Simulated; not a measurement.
# Li4Co2Cl8, r2SCAN +U: a self-consistent calculation at fixed positions

Program: an electronic-structure code (development build), plane waves with its own PAW datasets. The cell is a known structure type with other elements put in, at an estimated volume. It was generated, and needn't be a real material.

## Input

Lengths are in Å, energies in eV and positions fractional. Keys for the starting density, mixing and convergence are left out.

```yaml
crystal:
  lattice:
    - [-7.36993822, 0.0, 0.0]
    - [3.37229598, -3.73087564, 5.03404667]
    - [-3.37229598, 3.73087564, 5.03404667]
  atoms:
    - { symbol: Li, position: [0.75, 0.812, 0.812] }
    - { symbol: Li, position: [0.25, 0.188, 0.188] }
    - { symbol: Li, position: [0.0, 0.5, 0.5] }
    - { symbol: Li, position: [0.5, 0.5, 0.5] }
    - { symbol: Co, position: [0.5, 0.0, 0.5] }
    - { symbol: Co, position: [0.0, 0.5, 0.0] }
    - { symbol: Cl, position: [0.9982, 0.2613, 0.7533] }
    - { symbol: Cl, position: [0.5018, 0.7533, 0.2613] }
    - { symbol: Cl, position: [0.0018, 0.7387, 0.2467] }
    - { symbol: Cl, position: [0.4982, 0.2467, 0.7387] }
    - { symbol: Cl, position: [0.0023, 0.266, 0.25] }
    - { symbol: Cl, position: [0.4977, 0.25, 0.266] }
    - { symbol: Cl, position: [0.9977, 0.734, 0.75] }
    - { symbol: Cl, position: [0.5023, 0.75, 0.734] }
kpoints:
  mp_grid: { grid: [4, 3, 3], shift: [0.5, 0.5, 0.5] }
magnetization:
  spin_polarized: false
scf:
  occupations: { method: fermi_dirac }
  lower_state_search: "off"
hamiltonian:
  pseudopotentials: { kind: paw }
  xc: r2scan
  hubbard: { projectors: atomic, sites: [{ species: Co, l: d, u_eff: 5.77 }] }
basis:
  ecutwfc: 500
```

## Result

- Free energy: -19763.7944 eV per cell, -1411.6996 eV per atom (its zero depends on the PAW datasets)
- Energy extrapolated to zero smearing: -19763.6634 eV per cell
- Valence electrons: 102
- k-points at the start of the run: 12
- Spin: not polarised

Electrons near each atom are the smooth valence density's integral over a sphere (radii in Å: Li 1.40, Co 1.39, Cl 1.28). The spheres may overlap, only waves up to 11 Å⁻¹ are summed, and the values aren't ionic charges.

| Atom | Electrons |
|---|---|
| Li 1 | 3.45 |
| Li 2 | 3.45 |
| Li 3 | 2.75 |
| Li 4 | 2.75 |
| Co 5 | 16.00 |
| Co 6 | 16.00 |
| Cl 7 | 6.23 |
| Cl 8 | 6.23 |
| Cl 9 | 6.23 |
| Cl 10 | 6.23 |
| Cl 11 | 6.29 |
| Cl 12 | 6.29 |
| Cl 13 | 6.29 |
| Cl 14 | 6.29 |

Eigenvalues of the Hubbard occupation matrices (for one spin):

- Co 5 3d: 0.22 0.64 1.00 1.00 1.00
- Co 6 3d: 0.22 0.64 1.00 1.00 1.00

Long-wave Fourier components of the smooth valence density, as its integral over the cell times exp(-iG·r), in electrons:

| h k l | d, Å | Re | Im |
|---|---|---|---|
| 0 0 1 | 5.995 | -4.80 | 0.00 |
| 0 1 0 | 5.995 | -4.80 | 0.00 |
| 1 0 1 | 5.933 | 28.2 | 0.00 |
| 1 -1 0 | 5.933 | -28.2 | 0.00 |
| 0 1 1 | 5.034 | -27.9 | 0.00 |
| 0 1 -1 | 3.731 | -19.2 | 0.00 |
| 1 1 1 | 3.703 | -2.74 | 0.00 |
| 1 -1 -1 | 3.703 | 2.74 | 0.00 |
| 2 -1 1 | 3.672 | -27.0 | 0.00 |
| 1 0 2 | 3.558 | -3.03 | 0.00 |
| 1 -2 0 | 3.558 | 3.03 | 0.00 |
| 1 0 -1 | 3.259 | 31.3 | 0.00 |
| 1 1 0 | 3.259 | -31.3 | 0.00 |
| 2 0 1 | 3.229 | -6.69 | 0.00 |

This state isn't known to be the ground state.
